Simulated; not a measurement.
# NdSe, r2SCAN: a self-consistent calculation at fixed positions

Program: an electronic-structure code (development build), plane waves with its own PAW datasets. The cell is strained, with displaced atoms. It was generated, and needn't be a real material.

## Input

Lengths are in Å, energies in eV and positions fractional. Keys for the starting density, mixing and convergence are left out.

```yaml
crystal:
  lattice:
    - [0.002053, 2.823463, 2.948167]
    - [2.73686, 0.100699, 2.84952]
    - [2.900831, 2.888788, -0.063272]
  atoms:
    - { symbol: Nd, position: [0.044127, 0.083745, 0.988771] }
    - { symbol: Se, position: [0.417547, 0.61608, 0.543248] }
kpoints:
  mp_grid: { grid: [6, 6, 5], shift: [0.5, 0.0, 0.5] }
magnetization:
  spin_polarized: false
scf:
  occupations: { method: fermi_dirac }
  lower_state_search: standard
hamiltonian:
  pseudopotentials: { kind: paw }
  xc: r2scan
basis:
  ecutwfc: 500
```

## Result

- Free energy: -12824.0234 eV per cell, -6412.0117 eV per atom (its zero depends on the PAW datasets)
- Energy extrapolated to zero smearing: -12823.8675 eV per cell
- Valence electrons: 30
- k-points at the start of the run: 90
- Spin: not polarised

Electrons near each atom are the smooth valence density's integral over a sphere (radii in Å: Nd 1.40, Se 1.40). The spheres may overlap, only waves up to 11 Å⁻¹ are summed, and the values aren't ionic charges.

| Atom | Electrons |
|---|---|
| Nd 1 | 11.79 |
| Se 2 | 15.45 |

Long-wave Fourier components of the smooth valence density, as the integral over the cell of the density times exp(-iG·r), in electrons:

| h k l | d, Å | Re | Im |
|---|---|---|---|
| 0 0 1 | 3.403 | -3.80 | 3.73 |
| 1 1 1 | 3.307 | -4.83 | 0.46 |
| 1 0 0 | 3.295 | -3.01 | -7.80 |
| 0 1 0 | 3.149 | -2.38 | 4.04 |
| 1 1 0 | 2.927 | 15.0 | -6.84 |
| 0 1 1 | 2.811 | 11.0 | -11.5 |
| 1 0 1 | 2.802 | 16.0 | 1.33 |
| 1 0 -1 | 2.087 | 9.02 | 4.59 |
| 1 1 2 | 2.046 | 8.41 | -7.49 |
| 2 1 1 | 2.039 | 9.71 | -2.53 |
| 0 1 -1 | 2.009 | 9.66 | -5.24 |
| 1 2 1 | 1.972 | 3.62 | -10.1 |
| 1 -1 0 | 1.928 | 5.14 | 7.82 |
| 1 1 -1 | 1.782 | -5.37 | -2.14 |

This state isn't known to be the ground state. Spin polarisation was switched off, and a magnetic state may lie much lower.
